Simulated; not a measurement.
# Sc10Sn6, r2SCAN: a self-consistent calculation at fixed positions

Program: an electronic-structure code (development build), plane waves with its own PAW datasets. The cell is disordered. It was generated, and needn't be a real material.

## Input

Lengths are in Å, energies in eV and positions fractional. Keys for the starting density, mixing and convergence are left out.

```yaml
crystal:
  lattice:
    - [7.186476, -0.154471, -0.639153]
    - [-0.33189, 7.552362, -0.201084]
    - [0.817117, 0.510418, 7.407857]
  atoms:
    - { symbol: Sc, position: [0.185202, 0.961158, 0.765239] }
    - { symbol: Sc, position: [0.395781, 0.310597, 0.352951] }
    - { symbol: Sc, position: [0.198664, 0.356781, 0.866941] }
    - { symbol: Sc, position: [0.400943, 0.696097, 0.009656] }
    - { symbol: Sc, position: [0.549887, 0.529349, 0.665598] }
    - { symbol: Sc, position: [0.665892, 0.855332, 0.292043] }
    - { symbol: Sc, position: [0.859696, 0.507939, 0.375948] }
    - { symbol: Sc, position: [0.907272, 0.183241, 0.143054] }
    - { symbol: Sc, position: [0.841234, 0.546739, 0.961419] }
    - { symbol: Sc, position: [0.494219, 0.110854, 0.012595] }
    - { symbol: Sn, position: [0.841271, 0.260008, 0.710891] }
    - { symbol: Sn, position: [0.05136, 0.835355, 0.122618] }
    - { symbol: Sn, position: [0.558474, 0.031815, 0.614948] }
    - { symbol: Sn, position: [0.284934, 0.932303, 0.386768] }
    - { symbol: Sn, position: [0.795087, 0.918277, 0.868932] }
    - { symbol: Sn, position: [0.178138, 0.62805, 0.580454] }
kpoints:
  mp_grid: { grid: [3, 3, 3], shift: [0.5, 0.0, 0.5] }
magnetization:
  spin_polarized: false
scf:
  occupations: { method: fermi_dirac }
  lower_state_search: "off"
hamiltonian:
  pseudopotentials: { kind: paw }
  xc: r2scan
basis:
  ecutwfc: 500
```

## Result

- Free energy: -57635.8127 eV per cell, -3602.2383 eV per atom (its zero depends on the PAW datasets)
- Energy extrapolated to zero smearing: -57635.5139 eV per cell
- Valence electrons: 194
- k-points at the start of the run: 14
- Spin: not polarised

Electrons near each atom are the smooth valence density's integral over a sphere (radii in Å: Sc 1.40, Sn 1.40). The spheres may overlap, only waves up to 11 Å⁻¹ are summed, and the values aren't ionic charges.

| Atom | Electrons |
|---|---|
| Sc 1 | 9.59 |
| Sc 2 | 9.31 |
| Sc 3 | 9.51 |
| Sc 4 | 9.44 |
| Sc 5 | 9.49 |
| Sc 6 | 9.51 |
| Sc 7 | 9.45 |
| Sc 8 | 9.49 |
| Sc 9 | 9.52 |
| Sc 10 | 9.51 |
| Sn 11 | 12.46 |
| Sn 12 | 12.56 |
| Sn 13 | 12.51 |
| Sn 14 | 12.52 |
| Sn 15 | 12.55 |
| Sn 16 | 12.43 |

Long-wave Fourier components of the smooth valence density, as the integral over the cell of the density times exp(-iG·r), in electrons:

| h k l | d, Å | Re | Im |
|---|---|---|---|
| 0 1 0 | 7.542 | 17.0 | 8.73 |
| 0 0 1 | 7.463 | 7.01 | 13.5 |
| 1 0 0 | 7.200 | 0.20 | 1.93 |
| 0 1 1 | 5.410 | 17.9 | -3.22 |
| 1 -1 0 | 5.381 | -20.9 | -4.53 |
| 1 0 1 | 5.240 | 11.8 | 8.92 |
| 0 1 -1 | 5.206 | -1.60 | 7.51 |
| 1 0 -1 | 5.126 | 18.2 | 11.6 |
| 1 1 0 | 5.050 | 0.51 | 2.20 |
| 1 -1 -1 | 4.388 | 31.1 | 12.8 |
| 1 -1 1 | 4.343 | 2.08 | 2.85 |
| 1 1 1 | 4.265 | -1.85 | 10.6 |
| 1 1 -1 | 4.105 | 4.45 | -4.05 |
| 0 2 0 | 3.771 | 14.8 | 9.94 |

This state isn't known to be the ground state.
